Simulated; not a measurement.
# LiCs2F6Ga, PBE: a self-consistent calculation at fixed positions

Program: an electronic-structure code (development build), plane waves with its own PAW datasets. The cell is strained, with displaced atoms. It was generated, and needn't be a real material.

## Input

Lengths are in Å, energies in eV and positions fractional. Keys for the starting density, mixing and convergence are left out.

```yaml
crystal:
  lattice:
    - [3.057754, 5.363231, 0.050313]
    - [-3.051336, 5.359526, -0.003957]
    - [0.044169, 0.021783, 5.025955]
  atoms:
    - { symbol: Li, position: [0.024805, 0.989528, 0.485398] }
    - { symbol: Cs, position: [0.334831, 0.321099, 0.242245] }
    - { symbol: Cs, position: [0.66856, 0.66469, 0.736851] }
    - { symbol: F, position: [0.126037, 0.156023, 0.742724] }
    - { symbol: F, position: [0.723037, 0.122154, 0.7676] }
    - { symbol: F, position: [0.146093, 0.726823, 0.746665] }
    - { symbol: F, position: [0.255846, 0.884442, 0.246645] }
    - { symbol: F, position: [0.86966, 0.8472, 0.238498] }
    - { symbol: F, position: [0.891564, 0.275969, 0.238568] }
    - { symbol: Ga, position: [0.004453, 0.004704, 0.990281] }
kpoints:
  mp_grid: { grid: [4, 4, 4], shift: [0.0, 0.5, 0.5] }
magnetization:
  spin_polarized: false
scf:
  occupations: { method: fermi_dirac }
  lower_state_search: "off"
hamiltonian:
  pseudopotentials: { kind: paw }
  xc: pbe
basis:
  ecutwfc: 420
```

## Result

- Free energy: -20190.3452 eV per cell, -2019.0345 eV per atom (its zero depends on the PAW datasets)
- Energy extrapolated to zero smearing: -20190.3452 eV per cell
- Valence electrons: 76
- k-points at the start of the run: 32
- Spin: not polarised

Electrons near each atom are the smooth valence density's integral over a sphere (radii in Å: Li 1.40, Cs 1.40, F 0.96, Ga 1.40). The spheres may overlap, only waves up to 11 Å⁻¹ are summed, and the values aren't ionic charges.

| Atom | Electrons |
|---|---|
| Li 1 | 4.59 |
| Cs 2 | 6.72 |
| Cs 3 | 6.72 |
| F 4 | 6.73 |
| F 5 | 6.73 |
| F 6 | 6.73 |
| F 7 | 6.77 |
| F 8 | 6.71 |
| F 9 | 6.74 |
| Ga 10 | 13.24 |

Long-wave Fourier components of the smooth valence density, as its integral over the cell times exp(-iG·r), in electrons:

| h k l | d, Å | Re | Im |
|---|---|---|---|
| 1 1 0 | 5.361 | 20.0 | -1.69 |
| 1 0 0 | 5.310 | 24.2 | -1.64 |
| 0 1 0 | 5.305 | 22.8 | -0.68 |
| 0 0 1 | 5.025 | 9.68 | 0.40 |
| 1 0 1 | 3.686 | 6.04 | -0.21 |
| 1 1 1 | 3.682 | 8.10 | 2.26 |
| 0 1 -1 | 3.669 | 9.55 | -1.14 |
| 1 1 -1 | 3.651 | 8.49 | -0.68 |
| 0 1 1 | 3.628 | 7.27 | -1.35 |
| 1 0 -1 | 3.615 | 9.81 | 2.19 |
| 2 1 0 | 3.086 | 8.94 | -5.04 |
| 1 2 0 | 3.083 | 8.10 | 1.35 |
| 1 -1 0 | 3.054 | 10.7 | -0.23 |
| 2 2 0 | 2.681 | -7.03 | -1.06 |

This state isn't known to be the ground state.
